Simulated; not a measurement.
# OsO6WSr2, a composed functional: a self-consistent calculation at fixed positions

Program: an electronic-structure code (development build), plane waves with its own PAW datasets. The cell is a known structure type with other elements put in, then strained and with its atoms displaced. It was generated, and needn't be a real material.

## Input

Lengths are in Å, energies in eV and positions fractional. Keys for the starting density, mixing and convergence are left out.

```yaml
crystal:
  lattice:
    - [0.003655, 5.577871, -0.012616]
    - [5.588194, 0.003655, -0.013755]
    - [2.805706, 2.799734, -3.981814]
  atoms:
    - { symbol: Os, position: [0.991269, 0.002805, 0.99961] }
    - { symbol: O, position: [0.218032, 0.242128, 0.008899] }
    - { symbol: O, position: [0.255058, 0.760306, 0.988595] }
    - { symbol: O, position: [0.76499, 0.748949, 0.007252] }
    - { symbol: O, position: [0.733617, 0.24768, 0.017076] }
    - { symbol: W, position: [0.514706, 0.515683, 0.987288] }
    - { symbol: O, position: [0.242506, 0.239446, 0.519566] }
    - { symbol: O, position: [0.770818, 0.760428, 0.474196] }
    - { symbol: Sr, position: [0.780679, 0.272547, 0.472607] }
    - { symbol: Sr, position: [0.254626, 0.752255, 0.496121] }
kpoints:
  mp_grid: { grid: [2, 2, 3], shift: [0, 0, 0] }
magnetization:
  spin_polarized: false
scf:
  occupations: { method: fermi_dirac }
hamiltonian:
  pseudopotentials: { kind: paw }
  xc:
    exchange: pbe
    correlation: pbe
    exx: { coeff: 0.403, omega: 0.241 }
basis:
  ecutwfc: 420
```

## Result

The hybrid ran on the mesh above. Its free energy and density were then corrected to a 4×4×5 mesh, by adding the change that a PBE run showed between the two meshes.

- Free energy: -32276.8120 eV per cell, -3227.6812 eV per atom (its zero depends on the PAW datasets)
- Valence electrons: 86
- k-points at the start of the run: 8
- Spin: not polarised

Electrons near each atom are the smooth valence density's integral over a sphere (radii in Å: Os 1.40, O 0.95, W 1.40, Sr 1.40). The spheres may overlap, only waves up to 11 Å⁻¹ are summed, and the values aren't ionic charges.

| Atom | Electrons |
|---|---|
| Os 1 | 16.12 |
| O 2 | 5.85 |
| O 3 | 5.83 |
| O 4 | 5.89 |
| O 5 | 5.86 |
| W 6 | 12.81 |
| O 7 | 5.84 |
| O 8 | 5.87 |
| Sr 9 | 8.01 |
| Sr 10 | 8.00 |

Long-wave Fourier components of the smooth valence density, as its integral over the cell times exp(-iG·r), in electrons:

| h k l | d, Å | Re | Im |
|---|---|---|---|
| 0 1 1 | 4.580 | 2.35 | 0.04 |
| 1 0 1 | 4.573 | 4.25 | 0.79 |
| 0 1 0 | 4.559 | 2.58 | 0.79 |
| 1 0 0 | 4.554 | 4.98 | 1.43 |
| 0 0 1 | 3.969 | 18.7 | -1.35 |
| 1 1 1 | 3.950 | 18.7 | -0.08 |
| 1 -1 0 | 3.945 | 18.5 | 0.47 |
| 1 1 2 | 2.809 | 14.9 | 0.20 |
| 1 -1 -1 | 2.798 | 14.7 | -0.51 |
| 1 -1 1 | 2.797 | 14.7 | 1.37 |
| 0 2 1 | 2.794 | 14.7 | -0.81 |
| 1 1 0 | 2.790 | 14.4 | -2.77 |
| 2 0 1 | 2.789 | 14.8 | -2.29 |
| 0 1 2 | 2.396 | -0.37 | -0.38 |

This state isn't known to be the ground state.
